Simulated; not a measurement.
# Sb2O12Eu2Ba4, a composed functional: a self-consistent calculation at fixed positions

Program: an electronic-structure code (development build), plane waves with its own PAW datasets. The cell is disordered. It was generated, and needn't be a real material.

## Input

Lengths are in Å, energies in eV and positions fractional. Keys for the starting density, mixing and convergence are left out.

```yaml
crystal:
  lattice:
    - [6.336918, 0.172755, -1.940498]
    - [-0.019825, 6.114349, 0.789446]
    - [-0.549232, 0.955707, 8.293632]
  atoms:
    - { symbol: Sb, position: [0.567551, 0.473923, 0.193526] }
    - { symbol: Sb, position: [0.922178, 0.412366, 0.44754] }
    - { symbol: O, position: [0.677101, 0.782554, 0.060136] }
    - { symbol: O, position: [0.906881, 0.210601, 0.683322] }
    - { symbol: O, position: [0.120902, 0.499465, 0.676466] }
    - { symbol: O, position: [0.8925, 0.326678, 0.005198] }
    - { symbol: O, position: [0.306725, 0.250947, 0.132397] }
    - { symbol: O, position: [0.686808, 0.13559, 0.72944] }
    - { symbol: O, position: [0.172351, 0.086723, 0.003086] }
    - { symbol: O, position: [0.133573, 0.635749, 0.375595] }
    - { symbol: O, position: [0.084861, 0.347928, 0.881473] }
    - { symbol: O, position: [0.251356, 0.861038, 0.428234] }
    - { symbol: O, position: [0.923337, 0.050953, 0.013255] }
    - { symbol: O, position: [0.051452, 0.978062, 0.467019] }
    - { symbol: Eu, position: [0.335644, 0.809428, 0.752141] }
    - { symbol: Eu, position: [0.549126, 0.905904, 0.270433] }
    - { symbol: Ba, position: [0.466383, 0.265102, 0.891008] }
    - { symbol: Ba, position: [0.748854, 0.602673, 0.675916] }
    - { symbol: Ba, position: [0.111932, 0.668145, 0.061648] }
    - { symbol: Ba, position: [0.352598, 0.262813, 0.447888] }
kpoints:
  mp_grid: { grid: [3, 3, 3], shift: [0.0, 0.0, 0.0] }
magnetization:
  spin_polarized: false
scf:
  occupations: { method: cold, width: 0.2986 }
  lower_state_search: "off"
hamiltonian:
  pseudopotentials: { kind: paw }
  xc: { exchange: { rpbe: 0.67, b88: 0.33 }, correlation: pbe }
basis:
  ecutwfc: 420
```

## Result

- Free energy: -61203.4551 eV per cell, -3060.1728 eV per atom (its zero depends on the PAW datasets)
- Energy extrapolated to zero smearing: -61203.1570 eV per cell
- Valence electrons: 176
- k-points at the start of the run: 14
- Spin: not polarised

Electrons near each atom are the smooth valence density's integral over a sphere (radii in Å: Sb 1.40, O 0.95, Eu 1.40, Ba 1.40). The spheres may overlap, only waves up to 11 Å⁻¹ are summed, and the values aren't ionic charges.

| Atom | Electrons |
|---|---|
| Sb 1 | 13.57 |
| Sb 2 | 13.52 |
| O 3 | 5.53 |
| O 4 | 5.52 |
| O 5 | 5.65 |
| O 6 | 5.48 |
| O 7 | 5.66 |
| O 8 | 5.52 |
| O 9 | 5.56 |
| O 10 | 5.62 |
| O 11 | 5.52 |
| O 12 | 5.53 |
| O 13 | 5.40 |
| O 14 | 5.47 |
| Eu 15 | 14.87 |
| Eu 16 | 14.89 |
| Ba 17 | 7.63 |
| Ba 18 | 7.56 |
| Ba 19 | 7.57 |
| Ba 20 | 7.64 |

Long-wave Fourier components of the smooth valence density, as its integral over the cell times exp(-iG·r), in electrons:

| h k l | d, Å | Re | Im |
|---|---|---|---|
| 0 0 1 | 7.586 | 2.88 | -5.30 |
| 1 0 0 | 6.192 | 0.25 | -10.5 |
| 0 1 0 | 5.967 | -7.11 | -6.11 |
| 1 0 -1 | 5.949 | -12.9 | -13.2 |
| 0 1 1 | 5.394 | 11.2 | -4.93 |
| 1 -1 -1 | 4.500 | 27.6 | 21.7 |
| 1 1 0 | 4.471 | -3.34 | -20.8 |
| 0 1 -1 | 4.205 | -1.39 | -8.57 |
| 1 -1 0 | 4.142 | -19.9 | 5.79 |
| 1 0 1 | 4.129 | -4.28 | 16.8 |
| 1 1 -1 | 3.974 | -1.89 | -4.74 |
| 1 0 -2 | 3.917 | 27.2 | -11.5 |
| 0 0 2 | 3.793 | -2.23 | 0.34 |
| 1 1 1 | 3.740 | 4.04 | 12.8 |

This state isn't known to be the ground state.
